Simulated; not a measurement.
# Ca3V2O8, a composed functional: a self-consistent calculation at fixed positions

Program: an electronic-structure code (development build), plane waves with its own PAW datasets. The cell is strained, with displaced atoms. It was generated, and needn't be a real material.

## Input

Lengths are in Å, energies in eV and positions fractional. Keys for the starting density, mixing and convergence are left out.

```yaml
crystal:
  lattice:
    - [4.80230519, 2.6062681, -0.08820592]
    - [4.86896873, -2.72494377, -0.05006214]
    - [3.29473172, 0.00493315, -6.08494358]
  atoms:
    - { symbol: Ca, position: [0.00693495, 0.01258191, 0.9898818] }
    - { symbol: Ca, position: [0.78276866, 0.79079353, 0.61780815] }
    - { symbol: Ca, position: [0.22172896, 0.18228767, 0.39610515] }
    - { symbol: V, position: [0.59187406, 0.57481373, 0.20871413] }
    - { symbol: V, position: [0.4090963, 0.40023587, 0.7826914] }
    - { symbol: O, position: [0.74164376, 0.73750088, 0.29020408] }
    - { symbol: O, position: [0.27078884, 0.25818533, 0.71754654] }
    - { symbol: O, position: [0.67369367, 0.67867766, 0.95825993] }
    - { symbol: O, position: [0.31814854, 0.32252805, 0.02983314] }
    - { symbol: O, position: [0.7872983, 0.24748165, 0.69681521] }
    - { symbol: O, position: [0.74670766, 0.21384102, 0.31332264] }
    - { symbol: O, position: [0.19739032, 0.77865777, 0.30398885] }
    - { symbol: O, position: [0.22962577, 0.79836367, 0.70050991] }
kpoints:
  mp_grid: { grid: [4, 4, 3], shift: [0.0, 0.5, 0.5] }
magnetization:
  spin_polarized: false
scf:
  occupations: { method: fermi_dirac, width: 0.0109 }
  lower_state_search: "off"
hamiltonian:
  pseudopotentials: { kind: paw }
  xc: { exchange: { slater: 0.25, rpbe: 0.75 }, correlation: pbesol }
basis:
  ecutwfc: 420
```

## Result

- Free energy: -15756.6411 eV per cell, -1212.0493 eV per atom (its zero depends on the PAW datasets)
- Energy extrapolated to zero smearing: -15756.6411 eV per cell
- Valence electrons: 104
- k-points at the start of the run: 24
- Spin: not polarised

Electrons near each atom are the smooth valence density's integral over a sphere (radii in Å: Ca 1.40, V 1.40, O 0.95). The spheres may overlap, only waves up to 11 Å⁻¹ are summed, and the values aren't ionic charges.

| Atom | Electrons |
|---|---|
| Ca 1 | 8.63 |
| Ca 2 | 8.64 |
| Ca 3 | 8.56 |
| V 4 | 15.39 |
| V 5 | 16.09 |
| O 6 | 5.64 |
| O 7 | 5.84 |
| O 8 | 5.99 |
| O 9 | 6.01 |
| O 10 | 5.78 |
| O 11 | 5.78 |
| O 12 | 5.70 |
| O 13 | 5.71 |

Long-wave Fourier components of the smooth valence density, as its integral over the cell times exp(-iG·r), in electrons:

| h k l | d, Å | Re | Im |
|---|---|---|---|
| 0 0 1 | 6.037 | 1.46 | 1.87 |
| 1 1 1 | 4.701 | -10.6 | -2.07 |
| 0 1 0 | 4.566 | -6.61 | -1.60 |
| 1 0 0 | 4.448 | -9.03 | -0.22 |
| 1 1 0 | 4.218 | 7.28 | -0.96 |
| 0 1 1 | 4.183 | 4.04 | -0.29 |
| 1 0 1 | 4.158 | 5.85 | -0.33 |
| 1 1 2 | 3.349 | -13.3 | -1.98 |
| 0 1 -1 | 3.267 | -14.8 | -0.46 |
| 1 0 -1 | 3.193 | -13.0 | -0.60 |
| 0 0 2 | 3.018 | -21.2 | 1.40 |
| 1 0 2 | 2.886 | 19.4 | -0.03 |
| 0 1 2 | 2.872 | 19.3 | 1.97 |
| 1 1 -1 | 2.863 | 18.9 | 0.80 |

This state isn't known to be the ground state.
